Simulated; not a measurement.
# Se6Gd2Ba2Au2, r2SCAN: a self-consistent calculation at fixed positions

Program: an electronic-structure code (development build), plane waves with its own PAW datasets. The cell is strained, with displaced atoms. It was generated, and needn't be a real material.

## Input

Lengths are in Å, energies in eV and positions fractional. Keys for the starting density, mixing and convergence are left out.

```yaml
crystal:
  lattice:
    - [4.21965, -0.023483, 0.020052]
    - [2.148952, -7.089961, 0.065744]
    - [-0.050735, 0.084608, -10.866131]
  atoms:
    - { symbol: Se, position: [0.37555, 0.288453, 0.958104] }
    - { symbol: Se, position: [0.604217, 0.748101, 0.438216] }
    - { symbol: Se, position: [0.626744, 0.743087, 0.051053] }
    - { symbol: Se, position: [0.324875, 0.276903, 0.533685] }
    - { symbol: Gd, position: [0.994532, 0.995671, 0.00076] }
    - { symbol: Gd, position: [0.984569, 0.999732, 0.498495] }
    - { symbol: Ba, position: [0.77293, 0.479756, 0.738484] }
    - { symbol: Ba, position: [0.272076, 0.510223, 0.25728] }
    - { symbol: Se, position: [0.070563, 0.864371, 0.737809] }
    - { symbol: Se, position: [0.900604, 0.142483, 0.25428] }
    - { symbol: Au, position: [0.462757, 0.053741, 0.739719] }
    - { symbol: Au, position: [0.545585, 0.919022, 0.236264] }
kpoints:
  mp_grid: { grid: [5, 3, 2], shift: [0.5, 0.5, 0.0] }
magnetization:
  spin_polarized: false
scf:
  occupations: { method: gaussian, width: 0.0136 }
  lower_state_search: standard
hamiltonian:
  pseudopotentials: { kind: paw }
  xc: r2scan
basis:
  ecutwfc: 500
```

## Result

- Free energy: -89820.2869 eV per cell, -7485.0239 eV per atom (its zero depends on the PAW datasets)
- Energy extrapolated to zero smearing: -89820.2869 eV per cell
- Valence electrons: 190
- k-points at the start of the run: 16
- Spin: not polarised

Electrons near each atom are the smooth valence density's integral over a sphere (radii in Å: Se 1.40, Gd 1.40, Ba 1.40, Au 1.40). The spheres may overlap, only waves up to 11 Å⁻¹ are summed, and the values aren't ionic charges.

| Atom | Electrons |
|---|---|
| Se 1 | 15.01 |
| Se 2 | 15.21 |
| Se 3 | 15.28 |
| Se 4 | 15.10 |
| Gd 5 | 15.78 |
| Gd 6 | 15.83 |
| Ba 7 | 7.30 |
| Ba 8 | 7.34 |
| Se 9 | 15.26 |
| Se 10 | 15.19 |
| Au 11 | 17.91 |
| Au 12 | 18.08 |

Long-wave Fourier components of the smooth valence density, as its integral over the cell times exp(-iG·r), in electrons:

| h k l | d, Å | Re | Im |
|---|---|---|---|
| 0 0 1 | 10.865 | -2.09 | -3.76 |
| 0 1 0 | 7.077 | 59.7 | 2.81 |
| 0 1 -1 | 5.973 | -10.9 | 1.29 |
| 0 1 1 | 5.888 | 8.25 | 1.98 |
| 0 0 2 | 5.432 | 2.64 | -3.73 |
| 0 1 -2 | 4.342 | -13.4 | 0.97 |
| 0 1 2 | 4.277 | -8.86 | -8.95 |
| 1 1 0 | 4.056 | -11.0 | 1.01 |
| 1 0 0 | 4.031 | -14.2 | 0.86 |
| 1 1 -1 | 3.816 | 15.2 | 3.19 |
| 1 0 -1 | 3.785 | -24.1 | -1.37 |
| 1 1 1 | 3.783 | -13.3 | 2.24 |
| 1 0 1 | 3.774 | 17.0 | 8.71 |
| 0 0 3 | 3.622 | 5.41 | -5.63 |

This state isn't known to be the ground state.
